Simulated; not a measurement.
# As2Mg2Ca2, r2SCAN with spin-orbit coupling: a self-consistent calculation at fixed positions

Program: an electronic-structure code (development build), plane waves with its own PAW datasets. The cell is a known structure type with other elements put in, then strained and with its atoms displaced. It was generated, and needn't be a real material.

## Input

Lengths are in Å, energies in eV and positions fractional. Keys for the starting density, mixing and convergence are left out.

```yaml
crystal:
  lattice:
    - [4.671925, 0.016097, -0.081681]
    - [0.016097, 4.61853, 0.013395]
    - [-0.131851, 0.021622, 7.243034]
  atoms:
    - { symbol: As, position: [0.25112, 0.200957, 0.193562] }
    - { symbol: As, position: [0.747074, 0.68798, 0.818915] }
    - { symbol: Mg, position: [0.745641, 0.242243, 0.010643] }
    - { symbol: Mg, position: [0.276254, 0.727714, 0.998388] }
    - { symbol: Ca, position: [0.236569, 0.214264, 0.641378] }
    - { symbol: Ca, position: [0.740982, 0.745273, 0.398798] }
kpoints:
  mp_grid: { grid: [4, 4, 3], shift: [0.0, 0.0, 0.5] }
magnetization:
  noncollinear: true
  spin_orbit: true
scf:
  occupations: { method: fermi_dirac, width: 0.0236 }
hamiltonian:
  pseudopotentials: { kind: paw_fr }
  xc: r2scan
basis:
  ecutwfc: 500
```

## Result

- Free energy: -17221.6659 eV per cell, -2870.2776 eV per atom (its zero depends on the PAW datasets)
- Energy extrapolated to zero smearing: -17221.6602 eV per cell
- Valence electrons: 70
- k-points at the start of the run: 26
- Spin: spinor wavefunctions, with every site's spin moment under 0.01 μB

Electrons near each atom are the smooth valence density's integral over a sphere (radii in Å: As 1.40, Mg 1.40, Ca 1.40). The spheres may overlap, only waves up to 11 Å⁻¹ are summed, and the values aren't ionic charges.

| Atom | Electrons |
|---|---|
| As 1 | 14.12 |
| As 2 | 14.17 |
| Mg 3 | 9.02 |
| Mg 4 | 9.00 |
| Ca 5 | 8.34 |
| Ca 6 | 8.34 |

Long-wave Fourier components of the smooth valence density, as its integral over the cell times exp(-iG·r), in electrons:

| h k l | d, Å | Re | Im |
|---|---|---|---|
| 0 0 1 | 7.239 | 16.5 | 0.67 |
| 1 0 0 | 4.670 | -1.70 | 0.10 |
| 0 1 0 | 4.618 | -0.30 | -0.26 |
| 1 0 -1 | 3.990 | 10.3 | -0.80 |
| 0 1 1 | 3.904 | -14.1 | -6.87 |
| 0 1 -1 | 3.883 | 9.84 | 5.55 |
| 1 0 1 | 3.862 | -13.7 | 0.31 |
| 0 0 2 | 3.620 | 0.04 | 0.23 |
| 1 1 0 | 3.295 | -17.0 | -9.44 |
| 1 -1 0 | 3.272 | 17.6 | -5.52 |
| 1 1 -1 | 3.023 | 12.7 | -0.36 |
| 1 -1 -1 | 3.015 | -15.5 | -0.93 |
| 1 1 1 | 2.976 | 16.4 | -1.53 |
| 1 -1 1 | 2.949 | -13.1 | 0.92 |

A later search on this cell and these settings reached a state 47 meV per atom lower, so the state above isn't the ground state.
